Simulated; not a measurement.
# BMg2, PBE: a self-consistent calculation at fixed positions

Program: an electronic-structure code (development build), plane waves with its own PAW datasets. The cell is a known structure type with other elements put in, then strained and with its atoms displaced. It was generated, and needn't be a real material.

## Input

Lengths are in Å, energies in eV and positions fractional. Keys for the starting density, mixing and convergence are left out.

```yaml
crystal:
  lattice:
    - [0.003069, 2.97543, 2.933608]
    - [2.943362, 0.011718, 2.92496]
    - [2.941447, 2.964867, 0.013632]
  atoms:
    - { symbol: B, position: [0.0118, 0.975119, 0.979669] }
    - { symbol: Mg, position: [0.258241, 0.295554, 0.254446] }
    - { symbol: Mg, position: [0.750685, 0.796927, 0.723479] }
kpoints:
  mp_grid: { grid: [5, 5, 5], shift: [0.5, 0.0, 0.0] }
magnetization:
  spin_polarized: false
scf:
  occupations: { method: cold, width: 0.0991 }
  lower_state_search: "off"
hamiltonian:
  pseudopotentials: { kind: paw }
  xc: pbe
basis:
  ecutwfc: 420
```

## Result

- Free energy: -4002.2652 eV per cell, -1334.0884 eV per atom (its zero depends on the PAW datasets)
- Energy extrapolated to zero smearing: -4002.2657 eV per cell
- Valence electrons: 23
- k-points at the start of the run: 63
- Spin: not polarised

Electrons near each atom are the smooth valence density's integral over a sphere (radii in Å: B 1.15, Mg 1.40). The spheres may overlap, only waves up to 11 Å⁻¹ are summed, and the values aren't ionic charges.

| Atom | Electrons |
|---|---|
| B 1 | 2.52 |
| Mg 2 | 9.08 |
| Mg 3 | 9.06 |

Long-wave Fourier components of the smooth valence density, as its integral over the cell times exp(-iG·r), in electrons:

| h k l | d, Å | Re | Im |
|---|---|---|---|
| 1 1 1 | 3.409 | 3.38 | -0.04 |
| 1 0 0 | 3.404 | 1.35 | -0.12 |
| 0 1 0 | 3.390 | 1.75 | 0.29 |
| 0 0 1 | 3.388 | 0.23 | 0.12 |
| 1 0 1 | 2.964 | -12.6 | -0.51 |
| 0 1 1 | 2.941 | -12.3 | 3.47 |
| 1 1 0 | 2.922 | -12.0 | 4.52 |
| 2 1 1 | 2.089 | 11.7 | -3.14 |
| 1 1 2 | 2.088 | 11.8 | -1.91 |
| 1 -1 0 | 2.087 | 11.8 | 2.95 |
| 1 2 1 | 2.075 | 10.5 | -5.83 |
| 0 1 -1 | 2.073 | 11.4 | -4.10 |
| 1 0 -1 | 2.071 | 12.1 | -1.23 |
| 2 1 2 | 1.788 | -2.32 | 0.56 |

This state isn't known to be the ground state.
